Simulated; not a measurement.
# Sn4Gd4Ni4, r2SCAN: a self-consistent calculation at fixed positions

Program: an electronic-structure code (development build), plane waves with its own PAW datasets. The cell matches entry 1522797 of the Crystallography Open Database, at 0.985 times its volume per atom.

## Input

Lengths are in Å, energies in eV and positions fractional. Keys for the starting density, mixing and convergence are left out.

```yaml
crystal:
  lattice:
    - [7.201345, 0.0, 0.0]
    - [0.0, 4.457928, 0.0]
    - [0.0, 0.0, 7.645147]
  atoms:
    - { symbol: Sn, position: [0.301, 0.25, 0.41] }
    - { symbol: Sn, position: [0.199, 0.75, 0.91] }
    - { symbol: Sn, position: [0.801, 0.25, 0.09] }
    - { symbol: Sn, position: [0.699, 0.75, 0.59] }
    - { symbol: Gd, position: [0.0, 0.25, 0.7] }
    - { symbol: Gd, position: [0.5, 0.75, 0.2] }
    - { symbol: Gd, position: [0.5, 0.25, 0.8] }
    - { symbol: Gd, position: [0.0, 0.75, 0.3] }
    - { symbol: Ni, position: [0.199, 0.25, 0.09] }
    - { symbol: Ni, position: [0.301, 0.75, 0.59] }
    - { symbol: Ni, position: [0.699, 0.25, 0.41] }
    - { symbol: Ni, position: [0.801, 0.75, 0.91] }
kpoints:
  mp_grid: { grid: [3, 4, 3], shift: [0.0, 0.5, 0.0] }
magnetization:
  spin_polarized: false
scf:
  occupations: { method: fermi_dirac }
  lower_state_search: standard
hamiltonian:
  pseudopotentials: { kind: paw }
  xc: r2scan
basis:
  ecutwfc: 500
```

## Result

- Free energy: -84896.1590 eV per cell, -7074.6799 eV per atom (its zero depends on the PAW datasets)
- Valence electrons: 200
- Spin: not polarised

Electrons near each atom are the smooth valence density's integral over a sphere (radii in Å: Sn 1.40, Gd 1.40, Ni 1.38). The spheres may overlap, only waves up to 11 Å⁻¹ are summed, and the values aren't ionic charges.

| Atom | Electrons |
|---|---|
| Sn 1 | 12.52 |
| Sn 2 | 12.52 |
| Sn 3 | 12.52 |
| Sn 4 | 12.52 |
| Gd 5 | 15.90 |
| Gd 6 | 15.90 |
| Gd 7 | 15.90 |
| Gd 8 | 15.90 |
| Ni 9 | 17.65 |
| Ni 10 | 17.65 |
| Ni 11 | 17.65 |
| Ni 12 | 17.65 |

Long-wave Fourier components of the smooth valence density, as its integral over the cell times exp(-iG·r), in electrons:

| h k l | d, Å | Re | Im |
|---|---|---|---|
| 1 0 1 | 5.242 | 11.5 | 0.00 |
| 1 0 -1 | 5.242 | 11.5 | 0.00 |
| 0 1 1 | 3.851 | -5.65 | 0.00 |
| 0 1 -1 | 3.851 | 5.64 | 0.00 |
| 0 0 2 | 3.823 | 1.71 | 0.00 |
| 2 0 0 | 3.601 | -29.5 | 0.00 |
| 1 1 1 | 3.396 | -17.3 | 0.00 |
| 1 1 -1 | 3.396 | -17.3 | 0.00 |
| 1 -1 1 | 3.396 | 17.3 | 0.00 |
| 1 -1 -1 | 3.396 | 17.3 | 0.00 |
| 1 0 2 | 3.376 | -18.6 | 0.00 |
| 1 0 -2 | 3.376 | 18.6 | 0.00 |
| 2 0 1 | 3.257 | -6.90 | 0.00 |
| 2 0 -1 | 3.257 | 6.90 | 0.00 |

This state isn't known to be the ground state.
